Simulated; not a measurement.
# Co2Ti2Sb6, r2SCAN: a self-consistent calculation at fixed positions

Program: an electronic-structure code (development build), plane waves with its own PAW datasets. The cell is a known structure type with other elements put in, at an estimated volume. It was generated, and needn't be a real material.

## Input

Lengths are in Å, energies in eV and positions fractional. Keys for the starting density, mixing and convergence are left out.

```yaml
crystal:
  lattice:
    - [6.612459, 0.0, 0.0]
    - [-3.30623, 5.72656, 0.0]
    - [0.0, -3.817702, 6.097956]
  atoms:
    - { symbol: Co, position: [0.35689, 0.71378, 0.07067] }
    - { symbol: Co, position: [0.64311, 0.28622, 0.92933] }
    - { symbol: Ti, position: [0.14722, 0.29444, 0.44166] }
    - { symbol: Ti, position: [0.85278, 0.70556, 0.55834] }
    - { symbol: Sb, position: [0.56415, 0.51491, 0.73488] }
    - { symbol: Sb, position: [0.21997, 0.78412, 0.73488] }
    - { symbol: Sb, position: [0.95076, 0.17073, 0.73488] }
    - { symbol: Sb, position: [0.43585, 0.48509, 0.26512] }
    - { symbol: Sb, position: [0.78003, 0.21588, 0.26512] }
    - { symbol: Sb, position: [0.04924, 0.82927, 0.26512] }
kpoints:
  mp_grid: { grid: [4, 4, 3], shift: [0.0, 0.5, 0.0] }
magnetization:
  spin_polarized: false
scf:
  occupations: { method: fermi_dirac, width: 0.1415 }
  lower_state_search: "off"
hamiltonian:
  pseudopotentials: { kind: paw }
  xc: r2scan
basis:
  ecutwfc: 500
```

## Result

- Free energy: -54261.5385 eV per cell, -5426.1538 eV per atom (its zero depends on the PAW datasets)
- Energy extrapolated to zero smearing: -54261.2345 eV per cell
- Valence electrons: 148
- k-points at the start of the run: 24
- Spin: not polarised

Electrons near each atom are the smooth valence density's integral over a sphere (radii in Å: Co 1.39, Ti 1.40, Sb 1.40). The spheres may overlap, only waves up to 11 Å⁻¹ are summed, and the values aren't ionic charges.

| Atom | Electrons |
|---|---|
| Co 1 | 16.35 |
| Co 2 | 16.35 |
| Ti 3 | 11.49 |
| Ti 4 | 11.49 |
| Sb 5 | 13.25 |
| Sb 6 | 13.25 |
| Sb 7 | 13.25 |
| Sb 8 | 13.25 |
| Sb 9 | 13.25 |
| Sb 10 | 13.25 |

Long-wave Fourier components of the smooth valence density, as its integral over the cell times exp(-iG·r), in electrons:

| h k l | d, Å | Re | Im |
|---|---|---|---|
| 0 0 1 | 6.098 | 1.51 | 0.00 |
| 0 1 -1 | 5.465 | -1.51 | 0.00 |
| 1 0 0 | 5.465 | -1.50 | 0.00 |
| 1 -1 0 | 5.465 | -1.50 | 0.00 |
| 0 1 0 | 4.854 | -19.2 | 0.00 |
| 1 0 -1 | 4.854 | -19.2 | 0.00 |
| 1 -1 1 | 4.854 | -19.2 | 0.00 |
| 0 1 -2 | 3.574 | -33.3 | 0.00 |
| 1 0 1 | 3.574 | -33.3 | 0.00 |
| 1 -1 -1 | 3.574 | -33.3 | 0.00 |
| 1 -2 1 | 3.306 | 14.7 | 0.00 |
| 2 -1 0 | 3.306 | 14.7 | 0.00 |
| 1 1 -1 | 3.306 | 14.7 | 0.00 |
| 0 1 1 | 3.083 | 1.22 | 0.00 |

This state isn't known to be the ground state.
